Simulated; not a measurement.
# Br15GeBe8, r2SCAN: a self-consistent calculation at fixed positions

Program: an electronic-structure code (development build), plane waves with its own PAW datasets. The cell is a crystal's, with a point defect. It was generated, and needn't be a real material.

## Input

Lengths are in Å, energies in eV and positions fractional. Keys for the starting density, mixing and convergence are left out.

```yaml
crystal:
  lattice:
    - [-2.96185, -5.165554, 8.383167]
    - [8.608324, -5.402085, -3.035232]
    - [2.753304, 5.327226, 2.825708]
  atoms:
    - { symbol: Br, position: [0.433097, 0.045577, 0.719263] }
    - { symbol: Br, position: [0.447764, 0.558234, 0.208643] }
    - { symbol: Br, position: [0.944147, 0.050682, 0.220196] }
    - { symbol: Br, position: [0.933697, 0.539819, 0.729923] }
    - { symbol: Br, position: [0.066621, 0.449567, 0.288073] }
    - { symbol: Br, position: [0.063678, 0.951847, 0.775675] }
    - { symbol: Br, position: [0.551327, 0.446805, 0.784502] }
    - { symbol: Br, position: [0.562701, 0.964476, 0.297987] }
    - { symbol: Br, position: [0.292899, 0.152997, 0.235972] }
    - { symbol: Ge, position: [0.308447, 0.669144, 0.739693] }
    - { symbol: Br, position: [0.794791, 0.160789, 0.741585] }
    - { symbol: Br, position: [0.804948, 0.662821, 0.246394] }
    - { symbol: Br, position: [0.189412, 0.323821, 0.746675] }
    - { symbol: Br, position: [0.186382, 0.844815, 0.264519] }
    - { symbol: Br, position: [0.692423, 0.33583, 0.256614] }
    - { symbol: Br, position: [0.69153, 0.834374, 0.757619] }
    - { symbol: Be, position: [0.132053, 0.992382, 0.120434] }
    - { symbol: Be, position: [0.12345, 0.50334, 0.623376] }
    - { symbol: Be, position: [0.626626, 0.998508, 0.615681] }
    - { symbol: Be, position: [0.632483, 0.505121, 0.132194] }
    - { symbol: Be, position: [0.364829, 0.002212, 0.377249] }
    - { symbol: Be, position: [0.380839, 0.50954, 0.888469] }
    - { symbol: Be, position: [0.869103, 0.999437, 0.870471] }
    - { symbol: Be, position: [0.869633, 0.499563, 0.380869] }
kpoints:
  mp_grid: { grid: [2, 2, 3], shift: [0.0, 0.0, 0.0] }
magnetization:
  spin_polarized: false
scf:
  occupations: { method: fermi_dirac }
  lower_state_search: "off"
hamiltonian:
  pseudopotentials: { kind: paw }
  xc: r2scan
basis:
  ecutwfc: 500
```

## Result

- Free energy: -46963.5468 eV per cell, -1956.8144 eV per atom (its zero depends on the PAW datasets)
- Energy extrapolated to zero smearing: -46963.4362 eV per cell
- Valence electrons: 135
- k-points at the start of the run: 8
- Spin: not polarised

Electrons near each atom are the smooth valence density's integral over a sphere (radii in Å: Br 1.40, Ge 1.40, Be 1.31). The spheres may overlap, only waves up to 11 Å⁻¹ are summed, and the values aren't ionic charges.

| Atom | Electrons |
|---|---|
| Br 1 | 6.17 |
| Br 2 | 6.24 |
| Br 3 | 6.16 |
| Br 4 | 6.15 |
| Br 5 | 6.16 |
| Br 6 | 6.16 |
| Br 7 | 6.19 |
| Br 8 | 6.23 |
| Br 9 | 6.25 |
| Ge 10 | 12.70 |
| Br 11 | 6.21 |
| Br 12 | 6.20 |
| Br 13 | 6.10 |
| Br 14 | 6.24 |
| Br 15 | 6.18 |
| Br 16 | 6.17 |
| Be 17 | 2.39 |
| Be 18 | 2.06 |
| Be 19 | 2.30 |
| Be 20 | 2.19 |
| Be 21 | 2.18 |
| Be 22 | 2.20 |
| Be 23 | 1.97 |
| Be 24 | 1.98 |

Long-wave Fourier components of the smooth valence density, as the integral over the cell of the density times exp(-iG·r), in electrons:

| h k l | d, Å | Re | Im |
|---|---|---|---|
| 0 1 0 | 10.063 | -1.77 | 5.53 |
| 1 0 0 | 9.790 | -2.50 | -6.79 |
| 1 -1 0 | 8.124 | -3.91 | 4.31 |
| 0 0 1 | 6.334 | -1.35 | 7.45 |
| 1 1 0 | 6.266 | 7.03 | -1.31 |
| 0 1 -1 | 6.057 | 5.00 | 3.22 |
| 1 0 -1 | 5.970 | -7.02 | 4.12 |
| 1 1 -1 | 5.304 | 22.1 | -6.63 |
| 0 2 0 | 5.032 | 20.3 | -6.78 |
| 1 -2 0 | 5.024 | 6.51 | -0.31 |
| 1 -1 1 | 5.011 | -3.61 | -6.00 |
| 1 -1 -1 | 4.980 | 29.1 | 4.33 |
| 2 -1 0 | 4.921 | 6.23 | 0.49 |
| 2 0 0 | 4.895 | -7.26 | 2.34 |

This state isn't known to be the ground state.
